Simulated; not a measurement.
# Ag2Ge2Ca, r2SCAN: a self-consistent calculation at fixed positions

Program: an electronic-structure code (development build), plane waves with its own PAW datasets. The cell is a slab in vacuum. It was generated, and needn't be a real material.

## Input

Lengths are in Å, energies in eV and positions fractional. Keys for the starting density, mixing and convergence are left out.

```yaml
crystal:
  lattice:
    - [6.349612, 0.0, 0.0]
    - [1.486939, 4.129683, 0.0]
    - [0.0, 0.0, 19.86388598]
  atoms:
    - { symbol: Ag, position: [0.699942, 0.644164, 0.55458765] }
    - { symbol: Ag, position: [0.546157, 0.204496, 0.44531734] }
    - { symbol: Ge, position: [0.469673, 0.252827, 0.57208776] }
    - { symbol: Ge, position: [0.775851, 0.600006, 0.42791224] }
    - { symbol: Ca, position: [0.132014, 0.966269, 0.50184028] }
kpoints:
  mp_grid: { grid: [3, 4, 1], shift: [0.5, 0.5, 0.0] }
magnetization:
  spin_polarized: false
scf:
  occupations: { method: fermi_dirac }
  lower_state_search: "off"
hamiltonian:
  pseudopotentials: { kind: paw }
  xc: r2scan
efield:
  axis: 3
  dipole_correction: true
  amplitude: 0.012
basis:
  ecutwfc: 500
```

## Result

- Free energy: -25633.1833 eV per cell, -5126.6367 eV per atom (its zero depends on the PAW datasets)
- Energy extrapolated to zero smearing: -25633.1045 eV per cell
- Valence electrons: 76
- k-points at the start of the run: 6
- Spin: not polarised

Electrons near each atom are the smooth valence density's integral over a sphere (radii in Å: Ag 1.40, Ge 1.40, Ca 1.40). The spheres may overlap, only waves up to 11 Å⁻¹ are summed, and the values aren't ionic charges.

| Atom | Electrons |
|---|---|
| Ag 1 | 18.11 |
| Ag 2 | 18.11 |
| Ge 3 | 12.76 |
| Ge 4 | 12.75 |
| Ca 5 | 8.26 |

Long-wave Fourier components of the smooth valence density, as its integral over the cell times exp(-iG·r), in electrons:

| h k l | d, Å | Re | Im |
|---|---|---|---|
| 0 0 1 | 19.864 | -70.1 | 0.10 |
| 0 0 2 | 9.932 | 53.9 | -0.20 |
| 0 0 3 | 6.621 | -31.7 | 0.28 |
| 1 0 0 | 5.974 | -26.4 | 25.0 |
| 1 0 1 | 5.721 | 26.6 | -25.1 |
| 1 0 -1 | 5.721 | 21.1 | -20.1 |
| 1 0 2 | 5.119 | -21.4 | 19.9 |
| 1 0 -2 | 5.119 | -12.5 | 11.8 |
| 0 0 4 | 4.966 | 8.39 | -0.35 |
| 1 0 3 | 4.436 | 11.9 | -10.7 |
| 1 0 -3 | 4.436 | 2.62 | -2.40 |
| 0 1 0 | 4.130 | -7.73 | -5.85 |
| 1 1 0 | 4.110 | -12.8 | 1.79 |
| 0 1 1 | 4.043 | 5.41 | 4.60 |

This state isn't known to be the ground state.
